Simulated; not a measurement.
# Pt3Ce3Mg3, PBE: a self-consistent calculation at fixed positions

Program: an electronic-structure code (development build), plane waves with its own PAW datasets. The cell is strained, with displaced atoms. It was generated, and needn't be a real material.

## Input

Lengths are in Å, energies in eV and positions fractional. Keys for the starting density, mixing and convergence are left out.

```yaml
crystal:
  lattice:
    - [7.513677, 0.036262, -0.018288]
    - [-3.725435, 6.570329, -0.126975]
    - [-0.010023, -0.086147, 4.168851]
  atoms:
    - { symbol: Pt, position: [0.007941, 0.010668, 0.015075] }
    - { symbol: Ce, position: [0.417159, 0.988296, 0.997174] }
    - { symbol: Ce, position: [0.626281, 0.612607, 0.966742] }
    - { symbol: Ce, position: [0.990144, 0.435888, 0.066991] }
    - { symbol: Mg, position: [0.79306, 0.016543, 0.479644] }
    - { symbol: Mg, position: [0.242581, 0.250032, 0.483937] }
    - { symbol: Mg, position: [0.036446, 0.796352, 0.452805] }
    - { symbol: Pt, position: [0.615772, 0.306877, 0.485408] }
    - { symbol: Pt, position: [0.303329, 0.662231, 0.504955] }
kpoints:
  mp_grid: { grid: [3, 3, 4], shift: [0.0, 0.0, 0.5] }
magnetization:
  spin_polarized: true
scf:
  occupations: { method: fermi_dirac }
hamiltonian:
  pseudopotentials: { kind: paw }
  xc: pbe
basis:
  ecutwfc: 420
```

## Result

- Free energy: -63073.9491 eV per cell, -7008.2166 eV per atom (its zero depends on the PAW datasets)
- Energy extrapolated to zero smearing: -63073.6098 eV per cell
- Valence electrons: 120
- k-points at the start of the run: 18
- Spin: collinear
- Total spin moment of the cell: about 2.6 μB

Electrons near each atom are the smooth valence density's integral over a sphere (radii in Å: Pt 1.40, Ce 1.40, Mg 1.40). The spheres may overlap, only waves up to 11 Å⁻¹ are summed, and the values aren't ionic charges. The spin moments are the program's own, from other spheres that don't overlap.

| Atom | Electrons | Spin moment, μB |
|---|---|---|
| Pt 1 | 17.09 | 0.00 |
| Ce 2 | 9.37 | 0.58 |
| Ce 3 | 9.32 | 0.80 |
| Ce 4 | 9.38 | 0.70 |
| Mg 5 | 9.12 | 0.01 |
| Mg 6 | 9.14 | 0.01 |
| Mg 7 | 9.24 | 0.01 |
| Pt 8 | 17.00 | -0.02 |
| Pt 9 | 17.01 | -0.02 |

Long-wave Fourier components of the smooth valence density, as its integral over the cell times exp(-iG·r), in electrons:

| h k l | d, Å | Re | Im |
|---|---|---|---|
| 0 1 0 | 6.584 | 7.14 | -0.60 |
| 1 0 0 | 6.553 | 5.03 | -5.07 |
| 1 -1 0 | 6.500 | 3.15 | -3.73 |
| 0 0 1 | 4.166 | -17.3 | -7.73 |
| 1 1 0 | 3.806 | 25.7 | 8.44 |
| 1 -2 0 | 3.775 | 25.3 | 5.35 |
| 2 -1 0 | 3.757 | 22.6 | 9.59 |
| 0 1 -1 | 3.588 | 12.4 | 4.91 |
| 1 0 -1 | 3.555 | 12.6 | 12.7 |
| 1 -1 1 | 3.534 | 9.29 | 1.63 |
| 1 -1 -1 | 3.482 | 12.4 | -0.82 |
| 1 0 1 | 3.477 | 12.5 | 0.10 |
| 0 1 1 | 3.457 | 8.21 | 2.30 |
| 0 2 0 | 3.292 | 0.84 | -2.47 |

This state isn't known to be the ground state. An open f shell has many self-consistent states, and a run often ends in a higher one.
